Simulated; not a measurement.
# Ir3V, r2SCAN with spin-orbit coupling: a self-consistent calculation at fixed positions

Program: an electronic-structure code (development build), plane waves with its own PAW datasets. The cell is a known structure type with other elements put in, at an estimated volume. It was generated, and needn't be a real material.

## Input

Lengths are in Å, energies in eV and positions fractional. Keys for the starting density, mixing and convergence are left out.

```yaml
crystal:
  lattice:
    - [3.829466, 0.0, 0.0]
    - [0.0, 3.829466, 0.0]
    - [0.0, 0.0, 3.829466]
  atoms:
    - { symbol: Ir, position: [0.0, 0.5, 0.5], spin: 1, spin_axis: [0.0, 0.0, 1.0] }
    - { symbol: Ir, position: [0.5, 0.0, 0.5], spin: 1, spin_axis: [0.0, 0.0, 1.0] }
    - { symbol: Ir, position: [0.5, 0.5, 0.0], spin: 1, spin_axis: [0.0, 0.0, 1.0] }
    - { symbol: V, position: [0.0, 0.0, 0.0], spin: 2, spin_axis: [0.0, 0.0, 1.0] }
kpoints:
  mp_grid: { grid: [5, 5, 5], shift: [0.5, 0.5, 0.5] }
magnetization:
  noncollinear: true
  spin_orbit: true
scf:
  occupations: { method: fermi_dirac }
hamiltonian:
  pseudopotentials: { kind: paw_fr }
  xc: r2scan
basis:
  ecutwfc: 500
```

## Result

- Free energy: -38690.0785 eV per cell, -9672.5196 eV per atom (its zero depends on the PAW datasets)
- Energy extrapolated to zero smearing: -38690.0438 eV per cell
- Valence electrons: 64
- k-points at the start of the run: 18
- Spin: spinor wavefunctions, with every site's spin moment under 0.01 μB

Electrons near each atom are the smooth valence density's integral over a sphere (radii in Å: Ir 1.40, V 1.40). The spheres may overlap, only waves up to 11 Å⁻¹ are summed, and the values aren't ionic charges.

| Atom | Electrons |
|---|---|
| Ir 1 | 16.23 |
| Ir 2 | 16.23 |
| Ir 3 | 16.23 |
| V 4 | 12.41 |

Long-wave Fourier components of the smooth valence density, as its integral over the cell times exp(-iG·r), in electrons:

| h k l | d, Å | Re | Im |
|---|---|---|---|
| 0 0 1 | 3.829 | -2.42 | 0.00 |
| 0 1 0 | 3.829 | -2.42 | 0.00 |
| 1 0 0 | 3.829 | -2.42 | 0.00 |
| 0 1 1 | 2.708 | -1.28 | 0.00 |
| 0 1 -1 | 2.708 | -1.28 | 0.00 |
| 1 0 1 | 2.708 | -1.28 | 0.00 |
| 1 0 -1 | 2.708 | -1.28 | 0.00 |
| 1 1 0 | 2.708 | -1.28 | 0.00 |
| 1 -1 0 | 2.708 | -1.28 | 0.00 |
| 1 1 1 | 2.211 | 26.4 | 0.00 |
| 1 1 -1 | 2.211 | 26.4 | 0.00 |
| 1 -1 1 | 2.211 | 26.4 | 0.00 |
| 1 -1 -1 | 2.211 | 26.4 | 0.00 |
| 0 0 2 | 1.915 | 20.9 | 0.00 |

This state isn't known to be the ground state.
